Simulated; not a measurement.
# Ge4Ca2Be4, a composed functional: a self-consistent calculation at fixed positions

Program: an electronic-structure code (development build), plane waves with its own PAW datasets. The cell is strained, with displaced atoms. It was generated, and needn't be a real material.

## Input

Lengths are in Å, energies in eV and positions fractional. Keys for the starting density, mixing and convergence are left out.

```yaml
crystal:
  lattice:
    - [4.013436, -0.001115, -0.025139]
    - [-0.001115, 4.088485, -0.032403]
    - [-0.062035, -0.079959, 9.635664]
  atoms:
    - { symbol: Ge, position: [0.231011, 0.278869, 0.362099] }
    - { symbol: Ge, position: [0.733549, 0.749944, 0.635404] }
    - { symbol: Ca, position: [0.267352, 0.24066, 0.741478] }
    - { symbol: Ca, position: [0.747511, 0.706454, 0.255911] }
    - { symbol: Be, position: [0.25188, 0.267166, 0.108996] }
    - { symbol: Be, position: [0.751202, 0.744483, 0.887945] }
    - { symbol: Ge, position: [0.714344, 0.229968, 0.984439] }
    - { symbol: Ge, position: [0.21632, 0.750938, 0.000129] }
    - { symbol: Be, position: [0.736915, 0.232575, 0.475928] }
    - { symbol: Be, position: [0.262702, 0.782626, 0.491881] }
kpoints:
  mp_grid: { grid: [3, 3, 1], shift: [0, 0, 0] }
magnetization:
  spin_polarized: false
scf:
  occupations: { method: methfessel_paxton, width: 0.0477 }
hamiltonian:
  pseudopotentials: { kind: paw }
  xc: { exchange: pbe, correlation: pbe, exx: { coeff: 0.41 } }
basis:
  ecutwfc: 420
```

## Result

The hybrid ran on the mesh above. Its free energy and density were then corrected to a 5×5×2 mesh, by adding the change that a PBE run showed between the two meshes.

- Free energy: -21196.5302 eV per cell, -2119.6530 eV per atom (its zero depends on the PAW datasets)
- Valence electrons: 84
- k-points at the start of the run: 5
- Spin: not polarised

Electrons near each atom are the smooth valence density's integral over a sphere (radii in Å: Ge 1.40, Ca 1.40, Be 1.31). The spheres may overlap, only waves up to 11 Å⁻¹ are summed, and the values aren't ionic charges.

| Atom | Electrons |
|---|---|
| Ge 1 | 13.23 |
| Ge 2 | 13.07 |
| Ca 3 | 8.48 |
| Ca 4 | 8.49 |
| Be 5 | 2.14 |
| Be 6 | 2.27 |
| Ge 7 | 13.16 |
| Ge 8 | 13.16 |
| Be 9 | 1.86 |
| Be 10 | 1.84 |

Long-wave Fourier components of the smooth valence density, as its integral over the cell times exp(-iG·r), in electrons:

| h k l | d, Å | Re | Im |
|---|---|---|---|
| 0 0 1 | 9.634 | 7.57 | 0.83 |
| 0 0 2 | 4.817 | 7.70 | 2.47 |
| 0 1 0 | 4.088 | -1.89 | 0.04 |
| 1 0 0 | 4.013 | -0.98 | 0.02 |
| 0 1 -1 | 3.785 | 6.14 | -3.88 |
| 0 1 1 | 3.741 | -1.47 | 3.87 |
| 1 0 -1 | 3.721 | 5.41 | 2.55 |
| 1 0 1 | 3.688 | -5.48 | -2.75 |
| 0 0 3 | 3.211 | 36.4 | 2.94 |
| 0 1 -2 | 3.142 | -16.4 | 2.37 |
| 1 0 -2 | 3.103 | -14.6 | -1.83 |
| 0 1 2 | 3.092 | 22.2 | -0.86 |
| 1 0 2 | 3.064 | 15.5 | 1.82 |
| 1 -1 0 | 2.865 | 10.2 | -1.48 |

This state isn't known to be the ground state.
